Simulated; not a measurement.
# Cs2SbAgCl6, r2SCAN: a self-consistent calculation at fixed positions

Program: an electronic-structure code (development build), plane waves with its own PAW datasets. The cell matches entry 1546185 of the Crystallography Open Database, at 1.037 times its volume per atom.

## Input

Lengths are in Å, energies in eV and positions fractional. Keys for the starting density, mixing and convergence are left out.

```yaml
crystal:
  lattice:
    - [0.0, 5.396336, 5.396336]
    - [5.396336, 0.0, 5.396336]
    - [5.396336, 5.396336, 0.0]
  atoms:
    - { symbol: Cs, position: [0.25, 0.25, 0.25] }
    - { symbol: Cs, position: [0.75, 0.75, 0.75] }
    - { symbol: Sb, position: [0.0, 0.0, 0.0] }
    - { symbol: Ag, position: [0.5, 0.5, 0.5] }
    - { symbol: Cl, position: [0.75373, 0.24627, 0.24627] }
    - { symbol: Cl, position: [0.24627, 0.75373, 0.24627] }
    - { symbol: Cl, position: [0.24627, 0.75373, 0.75373] }
    - { symbol: Cl, position: [0.75373, 0.24627, 0.75373] }
    - { symbol: Cl, position: [0.24627, 0.24627, 0.75373] }
    - { symbol: Cl, position: [0.75373, 0.75373, 0.24627] }
kpoints:
  mp_grid: { grid: [3, 3, 3], shift: [0.0, 0.0, 0.0] }
magnetization:
  spin_polarized: false
scf:
  occupations: { method: fermi_dirac }
  lower_state_search: "off"
hamiltonian:
  pseudopotentials: { kind: paw }
  xc: r2scan
basis:
  ecutwfc: 500
```

## Result

- Free energy: -31991.2503 eV per cell, -3199.1250 eV per atom (its zero depends on the PAW datasets)
- Energy extrapolated to zero smearing: -31991.2503 eV per cell
- Valence electrons: 94
- k-points at the start of the run: 4
- Spin: not polarised

Electrons near each atom are the smooth valence density's integral over a sphere (radii in Å: Cs 1.40, Sb 1.40, Ag 1.40, Cl 1.28). The spheres may overlap, only waves up to 11 Å⁻¹ are summed, and the values aren't ionic charges.

| Atom | Electrons |
|---|---|
| Cs 1 | 6.67 |
| Cs 2 | 6.67 |
| Sb 3 | 12.76 |
| Ag 4 | 17.84 |
| Cl 5 | 6.21 |
| Cl 6 | 6.21 |
| Cl 7 | 6.21 |
| Cl 8 | 6.21 |
| Cl 9 | 6.21 |
| Cl 10 | 6.21 |

Long-wave Fourier components of the smooth valence density, as its integral over the cell times exp(-iG·r), in electrons:

| h k l | d, Å | Re | Im |
|---|---|---|---|
| 0 0 1 | 6.231 | -3.49 | 0.00 |
| 0 1 0 | 6.231 | -3.49 | 0.00 |
| 1 0 0 | 6.231 | -3.49 | 0.00 |
| 1 1 1 | 6.231 | -3.49 | 0.00 |
| 0 1 1 | 5.396 | 27.8 | 0.00 |
| 1 0 1 | 5.396 | 27.8 | 0.00 |
| 1 1 0 | 5.396 | 27.8 | 0.00 |
| 0 1 -1 | 3.816 | 24.3 | 0.00 |
| 1 0 -1 | 3.816 | 24.3 | 0.00 |
| 1 1 2 | 3.816 | 24.3 | 0.00 |
| 1 2 1 | 3.816 | 24.3 | 0.00 |
| 1 -1 0 | 3.816 | 24.3 | 0.00 |
| 2 1 1 | 3.816 | 24.3 | 0.00 |
| 0 1 2 | 3.254 | -4.26 | 0.00 |

This state isn't known to be the ground state.
